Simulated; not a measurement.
# Al6Lu3Ge6, PBE: a self-consistent calculation at fixed positions

Program: an electronic-structure code (development build), plane waves with its own PAW datasets. The cell is a slab in vacuum. It was generated, and needn't be a real material.

## Input

Lengths are in Å, energies in eV and positions fractional. Keys for the starting density, mixing and convergence are left out.

```yaml
crystal:
  lattice:
    - [4.138224, 0.0, 0.0]
    - [-2.193712, -7.737791, 0.0]
    - [0.0, 0.0, 25.71471908]
  atoms:
    - { symbol: Al, position: [0.955689, 0.420353, 0.41249559] }
    - { symbol: Al, position: [0.315691, 0.245303, 0.55263501] }
    - { symbol: Al, position: [0.6668, 0.982195, 0.66945002] }
    - { symbol: Al, position: [0.386108, 0.317205, 0.33054999] }
    - { symbol: Al, position: [0.792779, 0.108024, 0.47103145] }
    - { symbol: Al, position: [0.262498, 0.895237, 0.60208254] }
    - { symbol: Lu, position: [0.233789, 0.902772, 0.3856639] }
    - { symbol: Lu, position: [0.527306, 0.659197, 0.50680605] }
    - { symbol: Lu, position: [0.956755, 0.408546, 0.64041989] }
    - { symbol: Ge, position: [0.855838, 0.155416, 0.36588756] }
    - { symbol: Ge, position: [0.136006, 0.92466, 0.48896995] }
    - { symbol: Ge, position: [0.539212, 0.682849, 0.61591203] }
    - { symbol: Ge, position: [0.546313, 0.607094, 0.38699573] }
    - { symbol: Ge, position: [0.933814, 0.385311, 0.5096129] }
    - { symbol: Ge, position: [0.212578, 0.164145, 0.63277319] }
kpoints:
  mp_grid: { grid: [5, 3, 1], shift: [0.5, 0.0, 0.0] }
magnetization:
  spin_polarized: false
scf:
  occupations: { method: methfessel_paxton, width: 0.0328 }
  lower_state_search: "off"
hamiltonian:
  pseudopotentials: { kind: paw }
  xc: pbe
efield:
  axis: 3
  dipole_correction: true
basis:
  ecutwfc: 420
```

## Result

- Free energy: -73190.1073 eV per cell, -4879.3405 eV per atom (its zero depends on the PAW datasets)
- Energy extrapolated to zero smearing: -73190.1072 eV per cell
- Valence electrons: 177
- k-points at the start of the run: 8
- Spin: not polarised

Electrons near each atom are the smooth valence density's integral over a sphere (radii in Å: Al 1.40, Lu 1.40, Ge 1.40). The spheres may overlap, only waves up to 11 Å⁻¹ are summed, and the values aren't ionic charges.

| Atom | Electrons |
|---|---|
| Al 1 | 2.20 |
| Al 2 | 2.31 |
| Al 3 | 2.03 |
| Al 4 | 1.92 |
| Al 5 | 2.22 |
| Al 6 | 2.22 |
| Lu 7 | 22.80 |
| Lu 8 | 22.81 |
| Lu 9 | 22.85 |
| Ge 10 | 13.20 |
| Ge 11 | 13.17 |
| Ge 12 | 13.07 |
| Ge 13 | 12.98 |
| Ge 14 | 13.26 |
| Ge 15 | 13.48 |

Long-wave Fourier components of the smooth valence density, as its integral over the cell times exp(-iG·r), in electrons:

| h k l | d, Å | Re | Im |
|---|---|---|---|
| 0 0 1 | 25.715 | -140 | 4.52 |
| 0 0 2 | 12.857 | 54.5 | -2.58 |
| 0 0 3 | 8.572 | 22.9 | -5.28 |
| 0 1 0 | 7.738 | -9.63 | 10.3 |
| 0 1 1 | 7.410 | 22.0 | -36.7 |
| 0 1 -1 | 7.410 | -4.15 | 7.08 |
| 0 1 2 | 6.630 | -26.0 | 54.6 |
| 0 1 -2 | 6.630 | 11.2 | -8.19 |
| 0 0 4 | 6.429 | -48.1 | 11.5 |
| 0 1 3 | 5.744 | 20.1 | -48.3 |
| 0 1 -3 | 5.744 | -6.56 | -1.53 |
| 0 0 5 | 5.143 | 16.3 | -8.33 |
| 0 1 4 | 4.945 | -8.99 | 19.2 |
| 0 1 -4 | 4.945 | -7.94 | 11.1 |

This state isn't known to be the ground state.
